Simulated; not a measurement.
# B4Ir4Eu2, LDA: a self-consistent calculation at fixed positions

Program: an electronic-structure code (development build), plane waves with its own PAW datasets. The cell is strained, with displaced atoms. It was generated, and needn't be a real material.

## Input

Lengths are in Å, energies in eV and positions fractional. Keys for the starting density, mixing and convergence are left out.

```yaml
crystal:
  lattice:
    - [0.015444, 4.490651, 2.822435]
    - [-0.08504, -4.618841, 3.021583]
    - [5.304283, 0.121484, -2.983759]
  atoms:
    - { symbol: B, position: [0.726685, 0.834338, 0.246022] }
    - { symbol: B, position: [0.055755, 0.456113, 0.260769] }
    - { symbol: B, position: [0.244444, 0.165935, 0.739761] }
    - { symbol: B, position: [0.947986, 0.554588, 0.757362] }
    - { symbol: Ir, position: [0.756951, 0.499236, 0.997966] }
    - { symbol: Ir, position: [0.021449, 0.784571, 0.544174] }
    - { symbol: Ir, position: [0.224755, 0.493493, 0.982076] }
    - { symbol: Ir, position: [0.005275, 0.211784, 0.482271] }
    - { symbol: Eu, position: [0.352458, 0.097357, 0.243287] }
    - { symbol: Eu, position: [0.594329, 0.880022, 0.767533] }
kpoints:
  mp_grid: { grid: [4, 4, 4], shift: [0.0, 0.5, 0.5] }
magnetization:
  spin_polarized: false
scf:
  occupations: { method: gaussian, width: 0.0332 }
  lower_state_search: "off"
hamiltonian:
  pseudopotentials: { kind: paw }
  xc: lda
basis:
  ecutwfc: 420
```

## Result

- Free energy: -64374.4023 eV per cell, -6437.4402 eV per atom (its zero depends on the PAW datasets)
- Energy extrapolated to zero smearing: -64374.3691 eV per cell
- Valence electrons: 114
- k-points at the start of the run: 32
- Spin: not polarised

Electrons near each atom are the smooth valence density's integral over a sphere (radii in Å: B 1.15, Ir 1.40, Eu 1.40). The spheres may overlap, only waves up to 11 Å⁻¹ are summed, and the values aren't ionic charges.

| Atom | Electrons |
|---|---|
| B 1 | 3.58 |
| B 2 | 3.09 |
| B 3 | 4.23 |
| B 4 | 3.46 |
| Ir 5 | 16.57 |
| Ir 6 | 16.83 |
| Ir 7 | 16.69 |
| Ir 8 | 16.91 |
| Eu 9 | 14.87 |
| Eu 10 | 14.89 |

Long-wave Fourier components of the smooth valence density, as its integral over the cell times exp(-iG·r), in electrons:

| h k l | d, Å | Re | Im |
|---|---|---|---|
| 0 0 1 | 5.268 | 2.54 | 4.03 |
| 0 1 -1 | 4.584 | -12.4 | 3.06 |
| 1 -1 0 | 4.551 | -0.63 | -0.62 |
| 0 1 0 | 4.473 | -2.53 | 1.02 |
| 1 0 -1 | 4.396 | -11.8 | 3.10 |
| 1 0 0 | 4.370 | 14.3 | -5.18 |
| 1 -1 1 | 3.480 | -20.4 | -1.55 |
| 1 -1 -1 | 3.408 | 7.88 | 2.63 |
| 0 1 -2 | 2.920 | -33.6 | 0.03 |
| 1 1 -1 | 2.919 | -4.31 | -0.04 |
| 1 0 -2 | 2.849 | 30.3 | 4.75 |
| 0 1 1 | 2.835 | -35.5 | -1.24 |
| 1 0 1 | 2.828 | -26.8 | 2.02 |
| 1 -2 1 | 2.672 | 2.19 | -3.13 |

This state isn't known to be the ground state.
